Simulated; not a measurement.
# Se4Sc4, r2SCAN: a self-consistent calculation at fixed positions

Program: an electronic-structure code (development build), plane waves with its own PAW datasets. The cell is strained, with displaced atoms. It was generated, and needn't be a real material.

## Input

Lengths are in Å, energies in eV and positions fractional. Keys for the starting density, mixing and convergence are left out.

```yaml
crystal:
  lattice:
    - [-5.40649, -0.058402, -0.05118]
    - [0.05118, 0.073132, 5.441842]
    - [-2.619254, 5.536386, 2.768463]
  atoms:
    - { symbol: Se, position: [0.229895, 0.247049, 0.492846] }
    - { symbol: Se, position: [0.746427, 0.746984, 0.478115] }
    - { symbol: Se, position: [0.009513, 0.473229, 0.03165] }
    - { symbol: Se, position: [0.482299, 0.993444, 0.022125] }
    - { symbol: Sc, position: [0.01713, 0.012377, 0.000976] }
    - { symbol: Sc, position: [0.502946, 0.489795, 0.998893] }
    - { symbol: Sc, position: [0.249884, 0.758999, 0.499949] }
    - { symbol: Sc, position: [0.744705, 0.246747, 0.498638] }
kpoints:
  mp_grid: { grid: [4, 4, 3], shift: [0.0, 0.0, 0.0] }
magnetization:
  spin_polarized: false
scf:
  occupations: { method: tetrahedron }
  lower_state_search: "off"
hamiltonian:
  pseudopotentials: { kind: paw }
  xc: r2scan
basis:
  ecutwfc: 500
```

## Result

- Free energy: -30488.7908 eV per cell, -3811.0989 eV per atom (its zero depends on the PAW datasets)
- Valence electrons: 108
- k-points at the start of the run: 26
- Spin: not polarised

Electrons near each atom are the smooth valence density's integral over a sphere (radii in Å: Se 1.40, Sc 1.40). The spheres may overlap, only waves up to 11 Å⁻¹ are summed, and the values aren't ionic charges.

| Atom | Electrons |
|---|---|
| Se 1 | 15.32 |
| Se 2 | 15.33 |
| Se 3 | 15.34 |
| Se 4 | 15.34 |
| Sc 5 | 9.61 |
| Sc 6 | 9.57 |
| Sc 7 | 9.59 |
| Sc 8 | 9.61 |

Long-wave Fourier components of the smooth valence density, as the integral over the cell of the density times exp(-iG·r), in electrons:

| h k l | d, Å | Re | Im |
|---|---|---|---|
| 0 0 1 | 5.527 | -0.27 | -7.41 |
| 0 1 1 | 4.933 | 0.46 | -2.12 |
| 1 0 0 | 4.896 | 1.15 | -3.02 |
| 0 1 0 | 4.830 | 0.83 | -2.97 |
| 1 0 1 | 4.816 | -0.31 | -4.01 |
| 1 -1 0 | 3.870 | 0.27 | 1.97 |
| 1 1 1 | 3.799 | -0.50 | 4.47 |
| 1 -1 -1 | 3.222 | -18.7 | -1.60 |
| 1 1 2 | 3.136 | -17.6 | -2.32 |
| 1 1 0 | 3.126 | -18.6 | -6.00 |
| 1 -1 1 | 3.121 | -17.6 | 1.94 |
| 0 1 2 | 3.089 | -1.45 | -1.63 |
| 1 0 -1 | 3.075 | -1.82 | -1.70 |
| 1 0 2 | 3.015 | -2.21 | -4.04 |

This state isn't known to be the ground state.
